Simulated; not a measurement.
# Lu2Cl4, ωPBEh: a self-consistent calculation at fixed positions

Program: an electronic-structure code (development build), plane waves with its own PAW datasets. The cell is a known structure type with other elements put in, then strained and with its atoms displaced. It was generated, and needn't be a real material.

## Input

Lengths are in Å, energies in eV and positions fractional. Keys for the starting density, mixing and convergence are left out.

```yaml
crystal:
  lattice:
    - [4.019258, -0.019238, -0.019089]
    - [-0.019238, 3.96991, 0.03279]
    - [-0.042361, 0.072763, 8.80437]
  atoms:
    - { symbol: Lu, position: [0.746464, 0.737476, 0.37106] }
    - { symbol: Lu, position: [0.254221, 0.257549, 0.630194] }
    - { symbol: Cl, position: [0.249836, 0.260716, 0.172321] }
    - { symbol: Cl, position: [0.745773, 0.754997, 0.820927] }
    - { symbol: Cl, position: [0.749091, 0.26388, 0.508562] }
    - { symbol: Cl, position: [0.255153, 0.766213, 0.494959] }
kpoints:
  mp_grid: { grid: [3, 3, 1], shift: [0, 0, 0] }
magnetization:
  spin_polarized: false
scf:
  occupations: { method: fermi_dirac, width: 0.0928 }
hamiltonian:
  pseudopotentials: { kind: paw }
  xc: wpbeh
basis:
  ecutwfc: 420
```

## Result

The hybrid ran on the mesh above. Its free energy and density were then corrected to a 5×5×2 mesh, by adding the change that a PBE run showed between the two meshes.

- Free energy: -33772.0592 eV per cell, -5628.6765 eV per atom (its zero depends on the PAW datasets)
- Valence electrons: 78
- k-points at the start of the run: 5
- Spin: not polarised

Electrons near each atom are the smooth valence density's integral over a sphere (radii in Å: Lu 1.40, Cl 1.28). The spheres may overlap, only waves up to 11 Å⁻¹ are summed, and the values aren't ionic charges.

| Atom | Electrons |
|---|---|
| Lu 1 | 23.51 |
| Lu 2 | 23.54 |
| Cl 3 | 6.15 |
| Cl 4 | 6.16 |
| Cl 5 | 6.95 |
| Cl 6 | 6.92 |

Long-wave Fourier components of the smooth valence density, as its integral over the cell times exp(-iG·r), in electrons:

| h k l | d, Å | Re | Im |
|---|---|---|---|
| 0 0 1 | 8.803 | -39.3 | 0.39 |
| 0 0 2 | 4.402 | 1.96 | -0.48 |
| 1 0 0 | 4.019 | -1.27 | -0.02 |
| 0 1 0 | 3.969 | -2.61 | -0.07 |
| 1 0 -1 | 3.669 | -18.4 | -0.09 |
| 1 0 1 | 3.643 | 19.9 | -0.44 |
| 0 1 1 | 3.641 | 21.4 | 0.56 |
| 0 1 -1 | 3.596 | -18.2 | -1.00 |
| 1 0 -2 | 2.982 | 39.3 | 0.03 |
| 0 1 2 | 2.972 | -40.2 | -0.18 |
| 1 0 2 | 2.954 | -39.1 | 0.02 |
| 0 0 3 | 2.934 | 12.6 | -0.51 |
| 0 1 -2 | 2.924 | 40.1 | 0.26 |
| 1 -1 0 | 2.838 | 33.2 | -0.72 |

This state isn't known to be the ground state.
